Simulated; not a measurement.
# Cr2Al4, HSE06: a self-consistent calculation at fixed positions

Program: an electronic-structure code (development build), plane waves with its own PAW datasets. The cell is a known structure type with other elements put in, at an estimated volume. It was generated, and needn't be a real material.

## Input

Lengths are in Å, energies in eV and positions fractional. Keys for the starting density, mixing and convergence are left out.

```yaml
crystal:
  lattice:
    - [0.0, 0.0, 4.79028]
    - [2.97956, -2.97956, 2.39514]
    - [2.97956, 2.97956, -2.39514]
  atoms:
    - { symbol: Cr, position: [0.25, 0.0, 0.0], spin: 3.0 }
    - { symbol: Cr, position: [0.75, 0.0, 0.0], spin: -3.0 }
    - { symbol: Al, position: [0.6581, 0.5, 0.8162] }
    - { symbol: Al, position: [0.1581, 0.1838, 0.5] }
    - { symbol: Al, position: [0.3419, 0.5, 0.1838] }
    - { symbol: Al, position: [0.8419, 0.8162, 0.5] }
kpoints:
  mp_grid: { grid: [5, 4, 4], shift: [0, 0, 0] }
magnetization:
  spin_polarized: true
scf:
  occupations: { method: fermi_dirac, width: 0.0152 }
hamiltonian:
  pseudopotentials: { kind: paw }
  xc: hse06
basis:
  ecutwfc: 420
```

## Result

- Free energy: -8902.8971 eV per cell, -1483.8162 eV per atom (its zero depends on the PAW datasets)
- Energy extrapolated to zero smearing: -8902.8967 eV per cell
- Valence electrons: 40
- k-points at the start of the run: 27
- Spin: collinear
- Total spin moment of the cell: about -0.6 μB

Electrons near each atom are the smooth valence density's integral over a sphere (radii in Å: Cr 1.40, Al 1.40). The spheres may overlap, only waves up to 11 Å⁻¹ are summed, and the values aren't ionic charges. The spin moments are the program's own, from other spheres that don't overlap.

| Atom | Electrons | Spin moment, μB |
|---|---|---|
| Cr 1 | 13.92 | 2.70 |
| Cr 2 | 13.91 | -2.92 |
| Al 3 | 2.37 | -0.03 |
| Al 4 | 2.37 | -0.04 |
| Al 5 | 2.37 | -0.04 |
| Al 6 | 2.37 | -0.03 |

Long-wave Fourier components of the smooth valence density, as its integral over the cell times exp(-iG·r), in electrons:

| h k l | d, Å | Re | Im |
|---|---|---|---|
| 0 0 1 | 4.214 | 21.0 | 0.00 |
| 0 1 0 | 4.214 | 21.0 | 0.00 |
| 1 0 0 | 3.733 | 0.00 | -0.03 |
| 1 0 -1 | 3.733 | 0.00 | -0.03 |
| 1 1 0 | 3.733 | 0.00 | -0.03 |
| 1 1 -1 | 3.733 | 0.00 | -0.03 |
| 0 1 1 | 2.980 | 17.9 | 0.00 |
| 0 1 -1 | 2.980 | 17.9 | 0.00 |
| 2 1 -1 | 2.395 | -15.4 | 0.00 |
| 1 0 1 | 2.329 | -0.05 | 0.03 |
| 1 0 -2 | 2.329 | 0.04 | 0.02 |
| 1 1 1 | 2.329 | 0.05 | 0.04 |
| 1 1 -2 | 2.329 | -0.04 | 0.03 |
| 1 2 0 | 2.329 | -0.04 | 0.02 |

This state isn't known to be the ground state.
